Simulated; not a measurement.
# Bi2O4ClEu, PBE: a self-consistent calculation at fixed positions

Program: an electronic-structure code (development build), plane waves with its own PAW datasets. The cell is strained, with displaced atoms. It was generated, and needn't be a real material.

## Input

Lengths are in Å, energies in eV and positions fractional. Keys for the starting density, mixing and convergence are left out.

```yaml
crystal:
  lattice:
    - [3.788438, 0.073016, 0.01376]
    - [0.073016, 3.943345, 0.037975]
    - [0.031673, 0.087413, 8.853787]
  atoms:
    - { symbol: Bi, position: [0.498251, 0.499803, 0.719694] }
    - { symbol: Bi, position: [0.500661, 0.488213, 0.288321] }
    - { symbol: O, position: [0.51604, 0.982537, 0.833485] }
    - { symbol: O, position: [0.013987, 0.508349, 0.8397] }
    - { symbol: O, position: [0.501835, 0.019282, 0.150942] }
    - { symbol: O, position: [0.991054, 0.519119, 0.158704] }
    - { symbol: Cl, position: [0.001718, 0.986675, 0.498173] }
    - { symbol: Eu, position: [0.997635, 0.001887, 0.000281] }
kpoints:
  mp_grid: { grid: [5, 5, 2], shift: [0.5, 0.5, 0.0] }
magnetization:
  spin_polarized: false
scf:
  occupations: { method: fermi_dirac }
  lower_state_search: "off"
hamiltonian:
  pseudopotentials: { kind: paw }
  xc: pbe
basis:
  ecutwfc: 420
```

## Result

- Free energy: -36907.2923 eV per cell, -4613.4115 eV per atom (its zero depends on the PAW datasets)
- Energy extrapolated to zero smearing: -36906.9405 eV per cell
- Valence electrons: 78
- k-points at the start of the run: 26
- Spin: not polarised

Electrons near each atom are the smooth valence density's integral over a sphere (radii in Å: Bi 1.40, O 0.95, Cl 1.28, Eu 1.40). The spheres may overlap, only waves up to 11 Å⁻¹ are summed, and the values aren't ionic charges.

| Atom | Electrons |
|---|---|
| Bi 1 | 12.83 |
| Bi 2 | 12.70 |
| O 3 | 5.70 |
| O 4 | 5.72 |
| O 5 | 5.68 |
| O 6 | 5.69 |
| Cl 7 | 6.20 |
| Eu 8 | 14.84 |

Long-wave Fourier components of the smooth valence density, as the integral over the cell of the density times exp(-iG·r), in electrons:

| h k l | d, Å | Re | Im |
|---|---|---|---|
| 0 0 1 | 8.852 | 15.9 | 0.40 |
| 0 0 2 | 4.426 | -10.4 | 0.54 |
| 0 1 0 | 3.941 | -3.12 | 0.35 |
| 1 0 0 | 3.786 | -3.04 | 0.47 |
| 0 1 1 | 3.626 | 9.57 | 0.07 |
| 0 1 -1 | 3.575 | 12.1 | 0.02 |
| 1 0 1 | 3.490 | 10.9 | 0.00 |
| 1 0 -1 | 3.473 | 10.2 | 0.81 |
| 0 1 2 | 2.972 | 26.7 | -0.68 |
| 0 0 3 | 2.951 | -2.29 | -2.31 |
| 0 1 -2 | 2.915 | 27.0 | 1.23 |
| 1 0 2 | 2.887 | 26.4 | -0.31 |
| 1 0 -2 | 2.868 | 25.7 | 0.25 |
| 1 1 0 | 2.783 | 9.38 | 2.27 |

This state isn't known to be the ground state. Spin polarisation was switched off, and a magnetic state may lie much lower.
